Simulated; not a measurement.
# Ni2Cl4, PBE +U: a self-consistent calculation at fixed positions

Program: an electronic-structure code (development build), plane waves with its own PAW datasets. The cell is a known structure type with other elements put in, at an estimated volume. It was generated, and needn't be a real material.

## Input

Lengths are in Å, energies in eV and positions fractional. Keys for the starting density, mixing and convergence are left out.

```yaml
crystal:
  lattice:
    - [5.56596881, 0.0, 0.0]
    - [0.0, 5.56596881, 0.0]
    - [0.0, 0.0, 3.65879893]
  atoms:
    - { symbol: Ni, position: [0.0, 0.0, 0.0], spin: 2.0 }
    - { symbol: Ni, position: [0.5, 0.5, 0.5], spin: -2.0 }
    - { symbol: Cl, position: [0.304, 0.304, 0.0] }
    - { symbol: Cl, position: [0.696, 0.696, 0.0] }
    - { symbol: Cl, position: [0.804, 0.196, 0.5] }
    - { symbol: Cl, position: [0.196, 0.804, 0.5] }
kpoints:
  mp_grid: { grid: [3, 3, 5], shift: [0.0, 0.0, 0.5] }
magnetization:
  spin_polarized: true
scf:
  occupations: { method: fermi_dirac }
hamiltonian:
  pseudopotentials: { kind: paw }
  xc: pbe
  hubbard:
    projectors: all-electron-ortho-atomic
    sites: [{ species: Ni, l: d, u_eff: 6.51 }]
basis:
  ecutwfc: 420
```

## Result

- Free energy: -15998.1570 eV per cell, -2666.3595 eV per atom (its zero depends on the PAW datasets)
- Energy extrapolated to zero smearing: -15998.1570 eV per cell
- Valence electrons: 64
- k-points at the start of the run: 12
- Spin: collinear
- Total spin moment of the cell: about 0.0 μB

Electrons near each atom are the smooth valence density's integral over a sphere (radii in Å: Ni 1.38, Cl 1.28). The spheres may overlap, only waves up to 11 Å⁻¹ are summed, and the values aren't ionic charges. The spin moments are the program's own, from other spheres that don't overlap.

| Atom | Electrons | Spin moment, μB |
|---|---|---|
| Ni 1 | 17.28 | 1.68 |
| Ni 2 | 17.28 | -1.68 |
| Cl 3 | 6.30 | -0.03 |
| Cl 4 | 6.30 | -0.03 |
| Cl 5 | 6.30 | 0.03 |
| Cl 6 | 6.30 | 0.03 |

Long-wave Fourier components of the smooth valence density, as its integral over the cell times exp(-iG·r), in electrons:

| h k l | d, Å | Re | Im |
|---|---|---|---|
| 1 1 0 | 3.936 | 31.7 | 0.00 |
| 1 -1 0 | 3.936 | 31.7 | 0.00 |
| 0 1 1 | 3.057 | 22.2 | 0.00 |
| 0 1 -1 | 3.057 | 22.2 | 0.00 |
| 1 0 1 | 3.057 | 22.2 | 0.00 |
| 1 0 -1 | 3.057 | 22.2 | 0.00 |
| 0 2 0 | 2.783 | 16.2 | 0.00 |
| 2 0 0 | 2.783 | 16.2 | 0.00 |
| 1 1 1 | 2.680 | -10.4 | 0.00 |
| 1 1 -1 | 2.680 | -10.4 | 0.00 |
| 1 -1 1 | 2.680 | 10.4 | 0.00 |
| 1 -1 -1 | 2.680 | 10.4 | 0.00 |
| 1 2 0 | 2.489 | 6.06 | 0.00 |
| 1 -2 0 | 2.489 | -6.06 | 0.00 |

This state isn't known to be the ground state.
